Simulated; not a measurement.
# F6PbCs3, r2SCAN: a self-consistent calculation at fixed positions

Program: an electronic-structure code (development build), plane waves with its own PAW datasets. The cell is a known structure type with other elements put in, then strained and with its atoms displaced. It was generated, and needn't be a real material.

## Input

Lengths are in Å, energies in eV and positions fractional. Keys for the starting density, mixing and convergence are left out.

```yaml
crystal:
  lattice:
    - [0.01251, 6.743099, 0.015721]
    - [6.939068, 0.01251, 0.010945]
    - [3.468019, 3.366645, -4.86428]
  atoms:
    - { symbol: F, position: [0.007333, 0.305778, 0.973531] }
    - { symbol: F, position: [0.26923, 0.009132, 0.979959] }
    - { symbol: F, position: [0.001114, 0.700613, 0.996953] }
    - { symbol: F, position: [0.739235, 0.01294, 0.980468] }
    - { symbol: Pb, position: [0.005992, 0.984171, 0.024194] }
    - { symbol: F, position: [0.223913, 0.222518, 0.568554] }
    - { symbol: F, position: [0.770363, 0.793562, 0.418563] }
    - { symbol: Cs, position: [0.525788, 0.523633, 0.986485] }
    - { symbol: Cs, position: [0.76429, 0.259405, 0.474921] }
    - { symbol: Cs, position: [0.264274, 0.753705, 0.484676] }
kpoints:
  mp_grid: { grid: [3, 3, 4], shift: [0.0, 0.5, 0.5] }
magnetization:
  spin_polarized: false
scf:
  occupations: { method: fermi_dirac, width: 0.0451 }
  lower_state_search: "off"
hamiltonian:
  pseudopotentials: { kind: paw }
  xc: r2scan
basis:
  ecutwfc: 500
```

## Result

- Free energy: -33839.7713 eV per cell, -3383.9771 eV per atom (its zero depends on the PAW datasets)
- Energy extrapolated to zero smearing: -33839.7601 eV per cell
- Valence electrons: 83
- k-points at the start of the run: 18
- Spin: not polarised

Electrons near each atom are the smooth valence density's integral over a sphere (radii in Å: F 0.96, Pb 1.40, Cs 1.40). The spheres may overlap, only waves up to 11 Å⁻¹ are summed, and the values aren't ionic charges.

| Atom | Electrons |
|---|---|
| F 1 | 6.76 |
| F 2 | 7.05 |
| F 3 | 6.76 |
| F 4 | 6.79 |
| Pb 5 | 13.58 |
| F 6 | 6.72 |
| F 7 | 6.80 |
| Cs 8 | 6.68 |
| Cs 9 | 6.70 |
| Cs 10 | 6.70 |

Long-wave Fourier components of the smooth valence density, as its integral over the cell times exp(-iG·r), in electrons:

| h k l | d, Å | Re | Im |
|---|---|---|---|
| 0 1 0 | 5.663 | 16.6 | 0.98 |
| 0 1 1 | 5.646 | 17.9 | 0.31 |
| 1 0 0 | 5.559 | 19.0 | 0.33 |
| 1 0 1 | 5.535 | 21.4 | -0.43 |
| 0 0 1 | 4.878 | 19.0 | -0.16 |
| 1 1 1 | 4.845 | 12.9 | -2.18 |
| 1 -1 0 | 4.827 | 12.2 | -0.01 |
| 0 2 1 | 3.470 | 33.8 | -1.47 |
| 1 1 0 | 3.447 | 3.45 | -0.95 |
| 1 -1 -1 | 3.433 | 4.62 | -1.45 |
| 1 -1 1 | 3.429 | 3.60 | -3.14 |
| 1 1 2 | 3.428 | 6.11 | -2.50 |
| 2 0 1 | 3.372 | 30.9 | -2.59 |
| 1 2 1 | 2.950 | -3.86 | 0.88 |

This state isn't known to be the ground state.
